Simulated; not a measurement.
# ZrCs2Br6, PBE: a self-consistent calculation at fixed positions

Program: an electronic-structure code (development build), plane waves with its own PAW datasets. The cell is a known structure type with other elements put in, then strained and with its atoms displaced. It was generated, and needn't be a real material.

## Input

Lengths are in Å, energies in eV and positions fractional. Keys for the starting density, mixing and convergence are left out.

```yaml
crystal:
  lattice:
    - [-0.017717, 5.641962, 5.592032]
    - [5.53318, 0.022054, 5.552261]
    - [5.437467, 5.506479, 0.117766]
  atoms:
    - { symbol: Zr, position: [0.988395, 0.045683, 0.988658] }
    - { symbol: Cs, position: [0.222597, 0.245508, 0.26885] }
    - { symbol: Cs, position: [0.755927, 0.767377, 0.711637] }
    - { symbol: Br, position: [0.74218, 0.240646, 0.258744] }
    - { symbol: Br, position: [0.239, 0.776839, 0.21811] }
    - { symbol: Br, position: [0.265718, 0.736799, 0.754218] }
    - { symbol: Br, position: [0.763614, 0.239305, 0.777474] }
    - { symbol: Br, position: [0.243476, 0.225382, 0.774977] }
    - { symbol: Br, position: [0.770629, 0.74587, 0.281485] }
kpoints:
  mp_grid: { grid: [3, 3, 3], shift: [0.0, 0.0, 0.5] }
magnetization:
  spin_polarized: false
scf:
  occupations: { method: fermi_dirac }
  lower_state_search: "off"
hamiltonian:
  pseudopotentials: { kind: paw }
  xc: pbe
basis:
  ecutwfc: 420
```

## Result

- Free energy: -32238.7687 eV per cell, -3582.0854 eV per atom (its zero depends on the PAW datasets)
- Energy extrapolated to zero smearing: -32238.7687 eV per cell
- Valence electrons: 72
- k-points at the start of the run: 14
- Spin: not polarised

Electrons near each atom are the smooth valence density's integral over a sphere (radii in Å: Zr 1.40, Cs 1.40, Br 1.40). The spheres may overlap, only waves up to 11 Å⁻¹ are summed, and the values aren't ionic charges.

| Atom | Electrons |
|---|---|
| Zr 1 | 10.00 |
| Cs 2 | 6.68 |
| Cs 3 | 6.69 |
| Br 4 | 6.12 |
| Br 5 | 6.11 |
| Br 6 | 6.05 |
| Br 7 | 6.17 |
| Br 8 | 6.18 |
| Br 9 | 6.08 |

Long-wave Fourier components of the smooth valence density, as the integral over the cell of the density times exp(-iG·r), in electrons:

| h k l | d, Å | Re | Im |
|---|---|---|---|
| 1 0 0 | 6.450 | 12.3 | 0.69 |
| 1 1 1 | 6.424 | 14.0 | -1.60 |
| 0 1 0 | 6.390 | 12.3 | -2.43 |
| 0 0 1 | 6.244 | 9.02 | 0.49 |
| 1 0 1 | 5.561 | 7.87 | -3.46 |
| 1 1 0 | 5.511 | 7.81 | -2.95 |
| 0 1 1 | 5.493 | 7.40 | -3.94 |
| 2 1 1 | 3.972 | 8.65 | 2.62 |
| 1 -1 0 | 3.949 | 7.75 | 3.02 |
| 1 2 1 | 3.919 | 7.61 | -3.86 |
| 1 1 2 | 3.868 | 7.67 | -1.17 |
| 1 0 -1 | 3.862 | 7.65 | -1.35 |
| 0 1 -1 | 3.859 | 7.87 | -4.27 |
| 2 0 1 | 3.388 | 4.17 | 1.14 |

This state isn't known to be the ground state.
